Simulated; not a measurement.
# Hg2O2Cl2, a composed functional: a self-consistent calculation at fixed positions

Program: an electronic-structure code (development build), plane waves with its own PAW datasets. The cell is a known structure type with other elements put in, at an estimated volume. It was generated, and needn't be a real material.

## Input

Lengths are in Å, energies in eV and positions fractional. Keys for the starting density, mixing and convergence are left out.

```yaml
crystal:
  lattice:
    - [3.880099, 0.0, 0.0]
    - [0.0, 3.86938, 0.0]
    - [0.0, 0.0, 8.221094]
  atoms:
    - { symbol: Hg, position: [0.0, 0.5, 0.07] }
    - { symbol: Hg, position: [0.5, 0.0, 0.93] }
    - { symbol: O, position: [0.0, 0.0, 0.94] }
    - { symbol: O, position: [0.5, 0.5, 0.06] }
    - { symbol: Cl, position: [0.0, 0.0, 0.3] }
    - { symbol: Cl, position: [0.5, 0.5, 0.7] }
kpoints:
  mp_grid: { grid: [5, 5, 3], shift: [0.0, 0.0, 0.0] }
magnetization:
  spin_polarized: false
scf:
  occupations: { method: fermi_dirac }
  lower_state_search: "off"
hamiltonian:
  pseudopotentials: { kind: paw }
  xc: { exchange: { b88: 0.87, pbe: 0.13 }, correlation: pbe }
total_charge: -2
basis:
  ecutwfc: 420
```

## Result

- Free energy: -30981.7405 eV per cell, -5163.6234 eV per atom (its zero depends on the PAW datasets)
- Energy extrapolated to zero smearing: -30981.7386 eV per cell
- Valence electrons: 68
- k-points at the start of the run: 18
- Spin: not polarised

Electrons near each atom are the smooth valence density's integral over a sphere (radii in Å: Hg 1.40, O 0.95, Cl 1.28). The spheres may overlap, only waves up to 11 Å⁻¹ are summed, and the values aren't ionic charges.

| Atom | Electrons |
|---|---|
| Hg 1 | 19.34 |
| Hg 2 | 19.34 |
| O 3 | 5.92 |
| O 4 | 5.92 |
| Cl 5 | 6.35 |
| Cl 6 | 6.35 |

Long-wave Fourier components of the smooth valence density, as its integral over the cell times exp(-iG·r), in electrons:

| h k l | d, Å | Re | Im |
|---|---|---|---|
| 0 0 1 | 8.221 | 40.5 | 0.00 |
| 0 0 2 | 4.111 | 19.0 | 0.00 |
| 1 0 1 | 3.509 | 0.00 | -16.5 |
| 1 0 -1 | 3.509 | 0.00 | 16.5 |
| 0 1 1 | 3.501 | 0.00 | 7.27 |
| 0 1 -1 | 3.501 | 0.00 | -7.27 |
| 1 0 2 | 2.822 | 0.00 | -8.55 |
| 1 0 -2 | 2.822 | 0.00 | 8.55 |
| 0 1 2 | 2.817 | 0.00 | 28.0 |
| 0 1 -2 | 2.817 | 0.00 | -28.0 |
| 0 0 3 | 2.740 | 14.3 | 0.00 |
| 1 1 0 | 2.740 | -8.42 | 0.00 |
| 1 -1 0 | 2.740 | -8.42 | 0.00 |
| 1 1 1 | 2.599 | -14.0 | 0.00 |

This state isn't known to be the ground state.
